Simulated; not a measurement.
# Ag3Bi3S5, r2SCAN: a self-consistent calculation at fixed positions

Program: an electronic-structure code (development build), plane waves with its own PAW datasets. The cell is a crystal's, with a point defect. It was generated, and needn't be a real material.

## Input

Lengths are in Å, energies in eV and positions fractional. Keys for the starting density, mixing and convergence are left out.

```yaml
crystal:
  lattice:
    - [2.055725, 3.510009, 0.010162]
    - [-2.052152, 3.507946, 0.002962]
    - [0.033715, 0.035484, 18.878865]
  atoms:
    - { symbol: Ag, position: [0.002298, 0.997549, 0.994379] }
    - { symbol: Ag, position: [0.315769, 0.33203, 0.664951] }
    - { symbol: Ag, position: [0.702102, 0.630756, 0.324552] }
    - { symbol: Bi, position: [0.016049, 0.032896, 0.495835] }
    - { symbol: Bi, position: [0.384116, 0.309035, 0.166831] }
    - { symbol: Bi, position: [0.712274, 0.627834, 0.829981] }
    - { symbol: S, position: [0.012049, 0.996903, 0.258363] }
    - { symbol: S, position: [0.010761, 0.006183, 0.747517] }
    - { symbol: S, position: [0.334056, 0.341277, 0.918556] }
    - { symbol: S, position: [0.637903, 0.677019, 0.070841] }
    - { symbol: S, position: [0.667237, 0.680256, 0.594773] }
kpoints:
  mp_grid: { grid: [5, 5, 1], shift: [0.5, 0.0, 0.0] }
magnetization:
  spin_polarized: false
scf:
  occupations: { method: fermi_dirac, width: 0.0109 }
  lower_state_search: "off"
hamiltonian:
  pseudopotentials: { kind: paw }
  xc: r2scan
basis:
  ecutwfc: 500
```

## Result

- Free energy: -64575.1302 eV per cell, -5870.4664 eV per atom (its zero depends on the PAW datasets)
- Energy extrapolated to zero smearing: -64575.1302 eV per cell
- Valence electrons: 132
- k-points at the start of the run: 13
- Spin: not polarised

Electrons near each atom are the smooth valence density's integral over a sphere (radii in Å: Ag 1.40, Bi 1.40, S 1.32). The spheres may overlap, only waves up to 11 Å⁻¹ are summed, and the values aren't ionic charges.

| Atom | Electrons |
|---|---|
| Ag 1 | 17.92 |
| Ag 2 | 17.93 |
| Ag 3 | 17.90 |
| Bi 4 | 12.55 |
| Bi 5 | 12.56 |
| Bi 6 | 12.61 |
| S 7 | 5.28 |
| S 8 | 5.29 |
| S 9 | 5.28 |
| S 10 | 5.21 |
| S 11 | 5.19 |

Long-wave Fourier components of the smooth valence density, as its integral over the cell times exp(-iG·r), in electrons:

| h k l | d, Å | Re | Im |
|---|---|---|---|
| 0 0 1 | 18.879 | 5.60 | 3.50 |
| 0 0 2 | 9.439 | -4.46 | -3.87 |
| 0 0 3 | 6.293 | 16.9 | 8.40 |
| 0 0 4 | 4.720 | 5.81 | -2.75 |
| 0 0 5 | 3.776 | -4.61 | -1.24 |
| 1 0 0 | 3.547 | 5.53 | 4.25 |
| 0 1 0 | 3.544 | -1.16 | -2.40 |
| 1 1 0 | 3.509 | 1.14 | -6.10 |
| 1 0 1 | 3.489 | 13.9 | 2.10 |
| 0 1 -1 | 3.483 | -1.34 | 1.19 |
| 1 0 -1 | 3.483 | -7.71 | -2.46 |
| 0 1 1 | 3.482 | 13.9 | -0.41 |
| 1 1 1 | 3.452 | 0.15 | 1.66 |
| 1 1 -1 | 3.448 | 15.2 | 8.44 |

This state isn't known to be the ground state.
